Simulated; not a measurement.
# O6Na2H6, PBE: a self-consistent calculation at fixed positions

Program: an electronic-structure code (development build), plane waves with its own PAW datasets. The cell is a crystal's, with a point defect. It was generated, and needn't be a real material.

## Input

Lengths are in Å, energies in eV and positions fractional. Keys for the starting density, mixing and convergence are left out.

```yaml
crystal:
  lattice:
    - [2.971948, 1.668878, 4.708261]
    - [-3.013115, 1.690554, 4.726418]
    - [-0.001812, -3.548905, 4.78666]
  atoms:
    - { symbol: O, position: [0.587577, 0.866065, 0.299924] }
    - { symbol: O, position: [0.290496, 0.581826, 0.873233] }
    - { symbol: O, position: [0.874881, 0.292438, 0.579353] }
    - { symbol: O, position: [0.405093, 0.146313, 0.704412] }
    - { symbol: O, position: [0.708663, 0.415054, 0.132008] }
    - { symbol: O, position: [0.131268, 0.723512, 0.410673] }
    - { symbol: Na, position: [0.833896, 0.834683, 0.82918] }
    - { symbol: Na, position: [0.166658, 0.170919, 0.166405] }
    - { symbol: H, position: [0.636353, 0.943313, 0.358761] }
    - { symbol: H, position: [0.367048, 0.638915, 0.949307] }
    - { symbol: H, position: [0.945606, 0.362252, 0.649732] }
    - { symbol: H, position: [0.355206, 0.055589, 0.634217] }
    - { symbol: H, position: [0.638159, 0.358322, 0.059232] }
    - { symbol: H, position: [0.060253, 0.636771, 0.359918] }
kpoints:
  mp_grid: { grid: [4, 4, 4], shift: [0.0, 0.0, 0.5] }
magnetization:
  spin_polarized: false
scf:
  occupations: { method: fermi_dirac }
  lower_state_search: "off"
hamiltonian:
  pseudopotentials: { kind: paw }
  xc: pbe
basis:
  ecutwfc: 420
```

## Result

- Free energy: -6463.8102 eV per cell, -461.7007 eV per atom (its zero depends on the PAW datasets)
- Energy extrapolated to zero smearing: -6463.5491 eV per cell
- Valence electrons: 60
- k-points at the start of the run: 32
- Spin: not polarised

Electrons near each atom are the smooth valence density's integral over a sphere (radii in Å: O 0.95, Na 1.40, H 0.66). The spheres may overlap, only waves up to 11 Å⁻¹ are summed, and the values aren't ionic charges.

| Atom | Electrons |
|---|---|
| O 1 | 5.69 |
| O 2 | 5.58 |
| O 3 | 5.57 |
| O 4 | 5.56 |
| O 5 | 5.63 |
| O 6 | 5.58 |
| Na 7 | 8.30 |
| Na 8 | 8.34 |
| H 9 | 1.32 |
| H 10 | 0.99 |
| H 11 | 0.98 |
| H 12 | 0.96 |
| H 13 | 1.11 |
| H 14 | 1.00 |

Long-wave Fourier components of the smooth valence density, as its integral over the cell times exp(-iG·r), in electrons:

| h k l | d, Å | Re | Im |
|---|---|---|---|
| 0 0 1 | 4.949 | 1.93 | -0.34 |
| 0 1 0 | 4.880 | 2.22 | -0.37 |
| 1 0 0 | 4.836 | 2.81 | -0.40 |
| 1 1 1 | 4.739 | -12.6 | 0.10 |
| 0 1 1 | 4.223 | -5.13 | -0.39 |
| 1 0 1 | 4.218 | -4.30 | -0.06 |
| 1 1 0 | 4.159 | -4.54 | -0.06 |
| 0 1 -1 | 3.021 | -1.14 | -0.05 |
| 1 0 -1 | 3.002 | -0.29 | -0.38 |
| 1 -1 0 | 2.992 | 1.02 | -0.03 |
| 1 1 2 | 2.976 | -8.84 | -0.28 |
| 1 2 1 | 2.925 | -9.03 | -0.07 |
| 2 1 1 | 2.905 | -9.62 | 0.32 |
| 1 0 2 | 2.571 | 5.42 | -0.33 |

This state isn't known to be the ground state.
